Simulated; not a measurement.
# Cs3Cd4Cl12, r2SCAN: a self-consistent calculation at fixed positions

Program: an electronic-structure code (development build), plane waves with its own PAW datasets. The cell is a crystal's, with a point defect. It was generated, and needn't be a real material.

## Input

Lengths are in Å, energies in eV and positions fractional. Keys for the starting density, mixing and convergence are left out.

```yaml
crystal:
  lattice:
    - [5.330815, -0.061129, -5.305744]
    - [-0.109491, 10.730932, 0.012767]
    - [5.430214, -0.048362, 5.405143]
  atoms:
    - { symbol: Cs, position: [0.029055, 0.983611, 0.028054] }
    - { symbol: Cs, position: [0.475606, 0.003169, 0.502449] }
    - { symbol: Cs, position: [0.520699, 0.507862, 0.51867] }
    - { symbol: Cd, position: [0.985226, 0.257881, 0.495928] }
    - { symbol: Cd, position: [0.025508, 0.760073, 0.478786] }
    - { symbol: Cd, position: [0.484835, 0.249761, 0.957906] }
    - { symbol: Cd, position: [0.533432, 0.74349, 0.974315] }
    - { symbol: Cl, position: [0.282589, 0.240954, 0.747044] }
    - { symbol: Cl, position: [0.241861, 0.733833, 0.784824] }
    - { symbol: Cl, position: [0.715551, 0.288669, 0.235536] }
    - { symbol: Cl, position: [0.779874, 0.74908, 0.250637] }
    - { symbol: Cl, position: [0.00268, 0.981904, 0.514028] }
    - { symbol: Cl, position: [0.989609, 0.485658, 0.530871] }
    - { symbol: Cl, position: [0.479866, 0.982737, 0.004526] }
    - { symbol: Cl, position: [0.493706, 0.523776, 0.966966] }
    - { symbol: Cl, position: [0.242871, 0.249917, 0.253033] }
    - { symbol: Cl, position: [0.252933, 0.767866, 0.272381] }
    - { symbol: Cl, position: [0.732721, 0.238221, 0.727794] }
    - { symbol: Cl, position: [0.747214, 0.742608, 0.722996] }
kpoints:
  mp_grid: { grid: [3, 2, 3], shift: [0.0, 0.5, 0.0] }
magnetization:
  spin_polarized: false
scf:
  occupations: { method: fermi_dirac }
  lower_state_search: "off"
hamiltonian:
  pseudopotentials: { kind: paw }
  xc: r2scan
total_charge: 1
basis:
  ecutwfc: 500
```

## Result

- Free energy: -63162.1966 eV per cell, -3324.3261 eV per atom (its zero depends on the PAW datasets)
- Energy extrapolated to zero smearing: -63161.9220 eV per cell
- Valence electrons: 190
- k-points at the start of the run: 9
- Spin: not polarised

Electrons near each atom are the smooth valence density's integral over a sphere (radii in Å: Cs 1.40, Cd 1.40, Cl 1.28). The spheres may overlap, only waves up to 11 Å⁻¹ are summed, and the values aren't ionic charges.

| Atom | Electrons |
|---|---|
| Cs 1 | 6.67 |
| Cs 2 | 6.67 |
| Cs 3 | 6.67 |
| Cd 4 | 18.45 |
| Cd 5 | 18.66 |
| Cd 6 | 18.61 |
| Cd 7 | 18.59 |
| Cl 8 | 6.29 |
| Cl 9 | 6.11 |
| Cl 10 | 6.09 |
| Cl 11 | 6.16 |
| Cl 12 | 6.21 |
| Cl 13 | 6.14 |
| Cl 14 | 6.17 |
| Cl 15 | 6.17 |
| Cl 16 | 6.12 |
| Cl 17 | 6.23 |
| Cl 18 | 6.20 |
| Cl 19 | 6.17 |

Long-wave Fourier components of the smooth valence density, as its integral over the cell times exp(-iG·r), in electrons:

| h k l | d, Å | Re | Im |
|---|---|---|---|
| 0 1 0 | 10.729 | 6.45 | 3.08 |
| 0 0 1 | 7.661 | -9.17 | 7.22 |
| 1 0 0 | 7.520 | -8.71 | -1.53 |
| 0 1 -1 | 6.272 | 1.22 | 5.73 |
| 1 -1 0 | 6.205 | 8.36 | -9.54 |
| 0 1 1 | 6.198 | 9.12 | -1.03 |
| 1 1 0 | 6.112 | 6.52 | -2.86 |
| 1 0 1 | 5.379 | -72.3 | -13.3 |
| 0 2 0 | 5.365 | -72.4 | 5.43 |
| 1 0 -1 | 5.355 | -70.0 | 12.2 |
| 1 -1 1 | 4.848 | 10.5 | 2.28 |
| 1 -1 -1 | 4.796 | 15.8 | 0.22 |
| 1 1 -1 | 4.786 | -0.09 | 1.45 |
| 1 1 1 | 4.770 | -4.13 | -1.04 |

This state isn't known to be the ground state.
